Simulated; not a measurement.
# Mn2Sb2S4Br2, r2SCAN: a self-consistent calculation at fixed positions

Program: an electronic-structure code (development build), plane waves with its own PAW datasets. The cell is strained, with displaced atoms. It was generated, and needn't be a real material.

## Input

Lengths are in Å, energies in eV and positions fractional. Keys for the starting density, mixing and convergence are left out.

```yaml
crystal:
  lattice:
    - [-0.040631, 3.894499, -0.033196]
    - [6.601486, -2.014085, -0.048643]
    - [0.272498, 0.080849, -9.408536]
  atoms:
    - { symbol: Mn, position: [0.043872, 0.006131, 0.512988] }
    - { symbol: Sb, position: [0.295687, 0.563596, 0.800195] }
    - { symbol: Sb, position: [0.659862, 0.379142, 0.20729] }
    - { symbol: S, position: [0.846529, 0.897874, 0.749188] }
    - { symbol: S, position: [0.085675, 0.16124, 0.271983] }
    - { symbol: Br, position: [0.308022, 0.694646, 0.427213] }
    - { symbol: Br, position: [0.593317, 0.244426, 0.597542] }
    - { symbol: S, position: [0.290722, 0.740407, 0.042292] }
    - { symbol: S, position: [0.587267, 0.280733, 0.933273] }
    - { symbol: Mn, position: [0.909057, 0.985354, 0.992332] }
kpoints:
  mp_grid: { grid: [5, 3, 2], shift: [0.5, 0.0, 0.5] }
magnetization:
  spin_polarized: false
scf:
  occupations: { method: fermi_dirac }
  lower_state_search: "off"
hamiltonian:
  pseudopotentials: { kind: paw }
  xc: r2scan
basis:
  ecutwfc: 500
```

## Result

- Free energy: -30014.3954 eV per cell, -3001.4395 eV per atom (its zero depends on the PAW datasets)
- Energy extrapolated to zero smearing: -30014.2031 eV per cell
- Valence electrons: 98
- k-points at the start of the run: 15
- Spin: not polarised

Electrons near each atom are the smooth valence density's integral over a sphere (radii in Å: Mn 1.40, Sb 1.40, S 1.32, Br 1.40). The spheres may overlap, only waves up to 11 Å⁻¹ are summed, and the values aren't ionic charges.

| Atom | Electrons |
|---|---|
| Mn 1 | 14.14 |
| Sb 2 | 12.78 |
| Sb 3 | 12.94 |
| S 4 | 5.27 |
| S 5 | 5.41 |
| Br 6 | 6.02 |
| Br 7 | 6.10 |
| S 8 | 5.22 |
| S 9 | 5.20 |
| Mn 10 | 14.03 |

Long-wave Fourier components of the smooth valence density, as its integral over the cell times exp(-iG·r), in electrons:

| h k l | d, Å | Re | Im |
|---|---|---|---|
| 0 0 1 | 9.404 | 6.60 | 3.39 |
| 0 1 0 | 6.575 | 9.50 | -4.49 |
| 0 1 1 | 5.491 | -16.7 | 3.22 |
| 0 1 -1 | 5.293 | 5.09 | 0.12 |
| 0 0 2 | 4.702 | 8.63 | 1.53 |
| 0 1 2 | 3.898 | 23.4 | 2.29 |
| 0 1 -2 | 3.756 | 38.5 | 9.46 |
| 1 -1 0 | 3.755 | 15.0 | 2.57 |
| 1 0 0 | 3.712 | 8.94 | -0.13 |
| 1 -1 1 | 3.494 | -15.9 | 9.21 |
| 1 0 1 | 3.486 | 4.73 | 9.37 |
| 1 -1 -1 | 3.480 | 11.9 | 3.86 |
| 1 0 -1 | 3.420 | -12.0 | 7.70 |
| 0 2 0 | 3.288 | 16.4 | 2.44 |

This state isn't known to be the ground state.
